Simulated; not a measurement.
# Co4Eu2Zn6, PBEsol: a self-consistent calculation at fixed positions

Program: an electronic-structure code (development build), plane waves with its own PAW datasets. The cell is a known structure type with other elements put in, then strained and with its atoms displaced. It was generated, and needn't be a real material.

## Input

Lengths are in Å, energies in eV and positions fractional. Keys for the starting density, mixing and convergence are left out.

```yaml
crystal:
  lattice:
    - [4.893803, 3.694309, -0.004806]
    - [4.892279, -3.692302, -0.000993]
    - [0.002973, 0.002573, -4.998436]
  atoms:
    - { symbol: Co, position: [0.215638, 0.190617, 0.001158] }
    - { symbol: Co, position: [0.794813, 0.795853, 0.50693] }
    - { symbol: Co, position: [0.788849, 0.796192, 0.99352] }
    - { symbol: Co, position: [0.208939, 0.205628, 0.53936] }
    - { symbol: Eu, position: [0.335489, 0.677275, 0.743731] }
    - { symbol: Eu, position: [0.67707, 0.335185, 0.241141] }
    - { symbol: Zn, position: [0.554056, 0.078835, 0.745284] }
    - { symbol: Zn, position: [0.442708, 0.900128, 0.247592] }
    - { symbol: Zn, position: [0.065663, 0.550917, 0.260798] }
    - { symbol: Zn, position: [0.922287, 0.441851, 0.765911] }
    - { symbol: Zn, position: [0.940159, 0.065468, 0.742965] }
    - { symbol: Zn, position: [0.06347, 0.943287, 0.252501] }
kpoints:
  mp_grid: { grid: [3, 3, 4], shift: [0.5, 0.0, 0.5] }
magnetization:
  spin_polarized: false
scf:
  occupations: { method: fermi_dirac }
  lower_state_search: "off"
hamiltonian:
  pseudopotentials: { kind: paw }
  xc: pbesol
basis:
  ecutwfc: 420
```

## Result

- Free energy: -57373.8178 eV per cell, -4781.1515 eV per atom (its zero depends on the PAW datasets)
- Energy extrapolated to zero smearing: -57372.8339 eV per cell
- Valence electrons: 174
- k-points at the start of the run: 18
- Spin: not polarised

Electrons near each atom are the smooth valence density's integral over a sphere (radii in Å: Co 1.39, Eu 1.40, Zn 1.40). The spheres may overlap, only waves up to 11 Å⁻¹ are summed, and the values aren't ionic charges.

| Atom | Electrons |
|---|---|
| Co 1 | 17.03 |
| Co 2 | 17.04 |
| Co 3 | 16.99 |
| Co 4 | 17.05 |
| Eu 5 | 14.76 |
| Eu 6 | 14.76 |
| Zn 7 | 11.86 |
| Zn 8 | 11.75 |
| Zn 9 | 11.71 |
| Zn 10 | 11.83 |
| Zn 11 | 11.97 |
| Zn 12 | 11.89 |

Long-wave Fourier components of the smooth valence density, as its integral over the cell times exp(-iG·r), in electrons:

| h k l | d, Å | Re | Im |
|---|---|---|---|
| 1 0 0 | 5.897 | 21.0 | 0.65 |
| 0 1 0 | 5.894 | 23.3 | 1.12 |
| 0 0 1 | 4.998 | 0.24 | 4.84 |
| 1 1 0 | 4.893 | -31.3 | -5.03 |
| 1 0 1 | 3.816 | -0.67 | 1.05 |
| 0 1 -1 | 3.812 | -4.93 | -3.84 |
| 0 1 1 | 3.812 | 5.62 | 1.51 |
| 1 0 -1 | 3.810 | -1.68 | 1.00 |
| 1 -1 0 | 3.693 | 19.4 | -0.77 |
| 1 1 1 | 3.499 | -1.06 | -6.70 |
| 1 1 -1 | 3.494 | -0.21 | 1.39 |
| 2 1 0 | 2.985 | -30.1 | 0.47 |
| 1 2 0 | 2.984 | -26.1 | -0.57 |
| 1 -1 1 | 2.972 | -22.7 | 1.47 |

This state isn't known to be the ground state.
